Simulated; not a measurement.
# Mg15S16, PBE: a self-consistent calculation at fixed positions

Program: an electronic-structure code (development build), plane waves with its own PAW datasets. The cell is a crystal's, with a point defect. It was generated, and needn't be a real material.

## Input

Lengths are in Å, energies in eV and positions fractional. Keys for the starting density, mixing and convergence are left out.

```yaml
crystal:
  lattice:
    - [-5.22873419, 5.22873419, 5.22873419]
    - [5.22873419, -5.22873419, 5.22873419]
    - [5.22873419, 5.22873419, -5.22873419]
  atoms:
    - { symbol: Mg, position: [0.0, 0.25, 0.75] }
    - { symbol: Mg, position: [0.0, 0.5, 0.5] }
    - { symbol: Mg, position: [0.0, 0.75, 0.25] }
    - { symbol: Mg, position: [0.25, 0.0, 0.75] }
    - { symbol: Mg, position: [0.25, 0.25, 0.5] }
    - { symbol: Mg, position: [0.25, 0.5, 0.25] }
    - { symbol: Mg, position: [0.25, 0.75, 0.0] }
    - { symbol: Mg, position: [0.5, 0.0, 0.5] }
    - { symbol: Mg, position: [0.5, 0.25, 0.25] }
    - { symbol: Mg, position: [0.5, 0.5, 0.0] }
    - { symbol: Mg, position: [0.5, 0.75, 0.75] }
    - { symbol: Mg, position: [0.75, 0.0, 0.25] }
    - { symbol: Mg, position: [0.75, 0.25, 0.0] }
    - { symbol: Mg, position: [0.75, 0.5, 0.75] }
    - { symbol: Mg, position: [0.75, 0.75, 0.5] }
    - { symbol: S, position: [0.5, 0.5, 0.5] }
    - { symbol: S, position: [0.5, 0.75, 0.25] }
    - { symbol: S, position: [0.5, 0.0, 0.0] }
    - { symbol: S, position: [0.5, 0.25, 0.75] }
    - { symbol: S, position: [0.75, 0.5, 0.25] }
    - { symbol: S, position: [0.75, 0.75, 0.0], spin: 0.3333 }
    - { symbol: S, position: [0.75, 0.0, 0.75], spin: 0.3333 }
    - { symbol: S, position: [0.75, 0.25, 0.5] }
    - { symbol: S, position: [0.0, 0.5, 0.0] }
    - { symbol: S, position: [0.0, 0.75, 0.75], spin: 0.3333 }
    - { symbol: S, position: [0.0, 0.0, 0.5] }
    - { symbol: S, position: [0.0, 0.25, 0.25], spin: 0.3333 }
    - { symbol: S, position: [0.25, 0.5, 0.75] }
    - { symbol: S, position: [0.25, 0.75, 0.5] }
    - { symbol: S, position: [0.25, 0.0, 0.25], spin: 0.3333 }
    - { symbol: S, position: [0.25, 0.25, 0.0], spin: 0.3333 }
kpoints:
  mp_grid: { grid: [3, 3, 3], shift: [0.0, 0.0, 0.0] }
magnetization:
  spin_polarized: true
scf:
  occupations: { method: fermi_dirac, width: 0.0585 }
hamiltonian:
  pseudopotentials: { kind: paw }
  xc: pbe
basis:
  ecutwfc: 420
```

## Result

- Free energy: -43330.7837 eV per cell, -1397.7672 eV per atom (its zero depends on the PAW datasets)
- Energy extrapolated to zero smearing: -43330.7068 eV per cell
- Valence electrons: 246
- k-points at the start of the run: 4
- Spin: collinear, with every site's spin moment under 0.01 μB

Electrons near each atom are the smooth valence density's integral over a sphere (radii in Å: Mg 1.40, S 1.32). The spheres may overlap, only waves up to 11 Å⁻¹ are summed, and the values aren't ionic charges.

| Atom | Electrons |
|---|---|
| Mg 1 | 8.96 |
| Mg 2 | 8.99 |
| Mg 3 | 8.96 |
| Mg 4 | 8.96 |
| Mg 5 | 8.96 |
| Mg 6 | 8.96 |
| Mg 7 | 8.96 |
| Mg 8 | 8.99 |
| Mg 9 | 8.96 |
| Mg 10 | 8.99 |
| Mg 11 | 8.96 |
| Mg 12 | 8.96 |
| Mg 13 | 8.96 |
| Mg 14 | 8.96 |
| Mg 15 | 8.96 |
| S 16 | 5.44 |
| S 17 | 5.43 |
| S 18 | 5.44 |
| S 19 | 5.43 |
| S 20 | 5.43 |
| S 21 | 5.34 |
| S 22 | 5.34 |
| S 23 | 5.43 |
| S 24 | 5.44 |
| S 25 | 5.34 |
| S 26 | 5.44 |
| S 27 | 5.34 |
| S 28 | 5.43 |
| S 29 | 5.43 |
| S 30 | 5.34 |
| S 31 | 5.34 |

Long-wave Fourier components of the smooth valence density, as its integral over the cell times exp(-iG·r), in electrons:

| h k l | d, Å | Re | Im |
|---|---|---|---|
| 0 0 1 | 7.394 | -9.09 | 0.00 |
| 0 1 0 | 7.394 | -9.09 | 0.00 |
| 0 1 -1 | 7.394 | -9.09 | 0.00 |
| 1 0 0 | 7.394 | -9.09 | 0.00 |
| 1 0 -1 | 7.394 | -9.09 | 0.00 |
| 1 -1 0 | 7.394 | -9.09 | 0.00 |
| 1 1 -1 | 5.229 | -8.38 | 0.00 |
| 1 -1 1 | 5.229 | -8.38 | 0.00 |
| 1 -1 -1 | 5.229 | -8.38 | 0.00 |
| 0 2 -1 | 4.269 | -8.07 | 0.00 |
| 1 1 0 | 4.269 | -8.07 | 0.00 |
| 1 1 -2 | 4.269 | -8.07 | 0.00 |
| 2 0 -1 | 4.269 | -8.07 | 0.00 |
| 0 1 1 | 4.269 | -8.07 | 0.00 |

This state isn't known to be the ground state.
